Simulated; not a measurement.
# O6Cl2Co2Ba4, a composed functional: a self-consistent calculation at fixed positions

Program: an electronic-structure code (development build), plane waves with its own PAW datasets. The cell is a known structure type with other elements put in, at an estimated volume. It was generated, and needn't be a real material.

## Input

Lengths are in Å, energies in eV and positions fractional. Keys for the starting density, mixing and convergence are left out.

```yaml
crystal:
  lattice:
    - [3.992443, 0.0, 0.0]
    - [0.0, 3.992443, 0.0]
    - [0.0, 0.0, 14.618009]
  atoms:
    - { symbol: O, position: [0.25, 0.75, 0.2285] }
    - { symbol: O, position: [0.75, 0.25, 0.2285] }
    - { symbol: O, position: [0.75, 0.25, 0.7715] }
    - { symbol: O, position: [0.25, 0.75, 0.7715] }
    - { symbol: Cl, position: [0.25, 0.25, 0.42383] }
    - { symbol: Cl, position: [0.75, 0.75, 0.57617] }
    - { symbol: Co, position: [0.25, 0.25, 0.20508] }
    - { symbol: Co, position: [0.75, 0.75, 0.79492] }
    - { symbol: Ba, position: [0.75, 0.75, 0.09766] }
    - { symbol: Ba, position: [0.25, 0.25, 0.90234] }
    - { symbol: O, position: [0.25, 0.25, 0.0752] }
    - { symbol: O, position: [0.75, 0.75, 0.9248] }
    - { symbol: Ba, position: [0.75, 0.75, 0.34375] }
    - { symbol: Ba, position: [0.25, 0.25, 0.65625] }
kpoints:
  mp_grid: { grid: [5, 5, 2], shift: [0.5, 0.5, 0.0] }
magnetization:
  spin_polarized: false
scf:
  occupations: { method: fermi_dirac }
  lower_state_search: "off"
hamiltonian:
  pseudopotentials: { kind: paw }
  xc: { exchange: { pbe: 0.7, rpw86: 0.3 }, correlation: vwn5 }
basis:
  ecutwfc: 420
```

## Result

- Free energy: -40132.2083 eV per cell, -2866.5863 eV per atom (its zero depends on the PAW datasets)
- Energy extrapolated to zero smearing: -40132.1578 eV per cell
- Valence electrons: 124
- k-points at the start of the run: 12
- Spin: not polarised

Electrons near each atom are the smooth valence density's integral over a sphere (radii in Å: O 0.95, Cl 1.28, Co 1.39, Ba 1.40). The spheres may overlap, only waves up to 11 Å⁻¹ are summed, and the values aren't ionic charges.

| Atom | Electrons |
|---|---|
| O 1 | 5.69 |
| O 2 | 5.69 |
| O 3 | 5.69 |
| O 4 | 5.69 |
| Cl 5 | 6.33 |
| Cl 6 | 6.33 |
| Co 7 | 16.95 |
| Co 8 | 16.95 |
| Ba 9 | 7.51 |
| Ba 10 | 7.51 |
| O 11 | 5.66 |
| O 12 | 5.66 |
| Ba 13 | 7.47 |
| Ba 14 | 7.47 |

Long-wave Fourier components of the smooth valence density, as its integral over the cell times exp(-iG·r), in electrons:

| h k l | d, Å | Re | Im |
|---|---|---|---|
| 0 0 1 | 14.618 | 16.0 | 0.00 |
| 0 0 2 | 7.309 | -35.9 | 0.00 |
| 0 0 3 | 4.873 | -21.6 | 0.00 |
| 0 1 1 | 3.851 | -21.3 | 0.00 |
| 0 1 -1 | 3.851 | 21.3 | 0.00 |
| 1 0 1 | 3.851 | -21.3 | 0.00 |
| 1 0 -1 | 3.851 | 21.3 | 0.00 |
| 0 0 4 | 3.655 | 8.62 | 0.00 |
| 0 1 2 | 3.504 | -15.1 | 0.00 |
| 0 1 -2 | 3.504 | 15.1 | 0.00 |
| 1 0 2 | 3.504 | -15.1 | 0.00 |
| 1 0 -2 | 3.504 | 15.1 | 0.00 |
| 0 1 3 | 3.088 | 8.53 | 0.00 |
| 0 1 -3 | 3.088 | -8.53 | 0.00 |

This state isn't known to be the ground state.
